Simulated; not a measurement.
# KLi, r2SCAN: a self-consistent calculation at fixed positions

Program: an electronic-structure code (development build), plane waves with its own PAW datasets. The system is an isolated atom, molecule or cluster in a periodic box.

## Input

Lengths are in Å, energies in eV and positions fractional. Keys for the starting density, mixing and convergence are left out.

```yaml
crystal:
  lattice:
    - [15.709192, 0.0, 0.0]
    - [0.0, 11.910943, 0.0]
    - [0.0, 0.0, 12.08982]
  atoms:
    - { symbol: K, position: [0.161246, 0.983847, 0.633766] }
    - { symbol: Li, position: [0.901396, 0.844772, 0.60831] }
kpoints:
  mp_grid: { grid: [1, 1, 1], shift: [0.0, 0.0, 0.0] }
magnetization:
  spin_polarized: false
scf:
  occupations: { method: cold, width: 0.0206 }
  lower_state_search: "off"
hamiltonian:
  pseudopotentials: { kind: paw }
  xc: r2scan
basis:
  ecutwfc: 500
```

## Result

- Free energy: -1745.5184 eV per cell, -872.7592 eV per atom (its zero depends on the PAW datasets)
- Energy extrapolated to zero smearing: -1745.5184 eV per cell
- Valence electrons: 12
- k-points at the start of the run: 1
- Spin: not polarised

Electrons near each atom are the smooth valence density's integral over a sphere (radii in Å: K 1.40, Li 1.40). The spheres may overlap, only waves up to 11 Å⁻¹ are summed, and the values aren't ionic charges.

| Atom | Electrons |
|---|---|
| K 1 | 7.78 |
| Li 2 | 2.20 |

Long-wave Fourier components of the smooth valence density, as its integral over the cell times exp(-iG·r), in electrons:

| h k l | d, Å | Re | Im |
|---|---|---|---|
| 1 0 0 | 15.709 | 7.17 | -5.50 |
| 0 0 1 | 12.090 | -7.83 | 8.05 |
| 0 1 0 | 11.911 | 9.95 | 3.28 |
| 1 0 1 | 9.581 | -0.62 | 8.10 |
| 1 0 -1 | 9.581 | -8.84 | -1.35 |
| 1 1 0 | 9.491 | 5.20 | -3.48 |
| 1 -1 0 | 9.491 | 6.17 | -8.26 |
| 0 1 1 | 8.485 | -8.50 | 4.58 |
| 0 1 -1 | 8.485 | -4.45 | -9.13 |
| 2 0 0 | 7.855 | -2.18 | -4.66 |
| 1 1 1 | 7.465 | -0.45 | 5.66 |
| 1 1 -1 | 7.465 | -6.14 | -1.63 |
| 1 -1 1 | 7.465 | 1.60 | 9.44 |
| 1 -1 -1 | 7.465 | -9.92 | 1.28 |

This state isn't known to be the ground state.
